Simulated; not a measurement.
# NiCu, BLYP: a self-consistent calculation at fixed positions

Program: an electronic-structure code (development build), plane waves with its own PAW datasets. The cell is a known structure type with other elements put in, then strained and with its atoms displaced. It was generated, and needn't be a real material.

## Input

Lengths are in Å, energies in eV and positions fractional. Keys for the starting density, mixing and convergence are left out.

```yaml
crystal:
  lattice:
    - [2.752675, 0.053433, -0.038273]
    - [0.053433, 2.769297, 0.046251]
    - [-0.038273, 0.046251, 2.754701]
  atoms:
    - { symbol: Ni, position: [0.987745, 0.041404, 0.115028] }
    - { symbol: Cu, position: [0.495889, 0.475548, 0.43213] }
kpoints:
  mp_grid: { grid: [6, 6, 6], shift: [0.0, 0.5, 0.0] }
magnetization:
  spin_polarized: false
scf:
  occupations: { method: methfessel_paxton, width: 0.0283 }
  lower_state_search: "off"
hamiltonian:
  pseudopotentials: { kind: paw }
  xc: blyp
basis:
  ecutwfc: 420
```

## Result

- Free energy: -12480.6499 eV per cell, -6240.3250 eV per atom (its zero depends on the PAW datasets)
- Energy extrapolated to zero smearing: -12480.6499 eV per cell
- Valence electrons: 37
- k-points at the start of the run: 108
- Spin: not polarised

Electrons near each atom are the smooth valence density's integral over a sphere (radii in Å: Ni 1.38, Cu 1.40). The spheres may overlap, only waves up to 11 Å⁻¹ are summed, and the values aren't ionic charges.

| Atom | Electrons |
|---|---|
| Ni 1 | 18.42 |
| Cu 2 | 19.53 |

Long-wave Fourier components of the smooth valence density, as its integral over the cell times exp(-iG·r), in electrons:

| h k l | d, Å | Re | Im |
|---|---|---|---|
| 0 1 0 | 2.767 | -1.19 | -5.53 |
| 0 0 1 | 2.753 | -2.95 | -14.5 |
| 1 0 0 | 2.750 | -0.94 | 0.64 |
| 1 1 0 | 1.990 | 21.4 | 0.12 |
| 0 1 1 | 1.986 | 15.2 | -2.49 |
| 1 0 -1 | 1.974 | 17.6 | 3.06 |
| 0 1 -1 | 1.919 | 19.6 | 1.56 |
| 1 0 1 | 1.918 | 18.0 | -1.30 |
| 1 -1 0 | 1.913 | 20.4 | 1.95 |
| 1 1 1 | 1.616 | -2.38 | -12.0 |
| 1 1 -1 | 1.610 | -1.70 | 6.65 |
| 1 -1 -1 | 1.604 | -3.71 | 12.3 |
| 1 -1 1 | 1.540 | -0.95 | -5.64 |
| 0 2 0 | 1.383 | 13.5 | -1.16 |

This state isn't known to be the ground state.
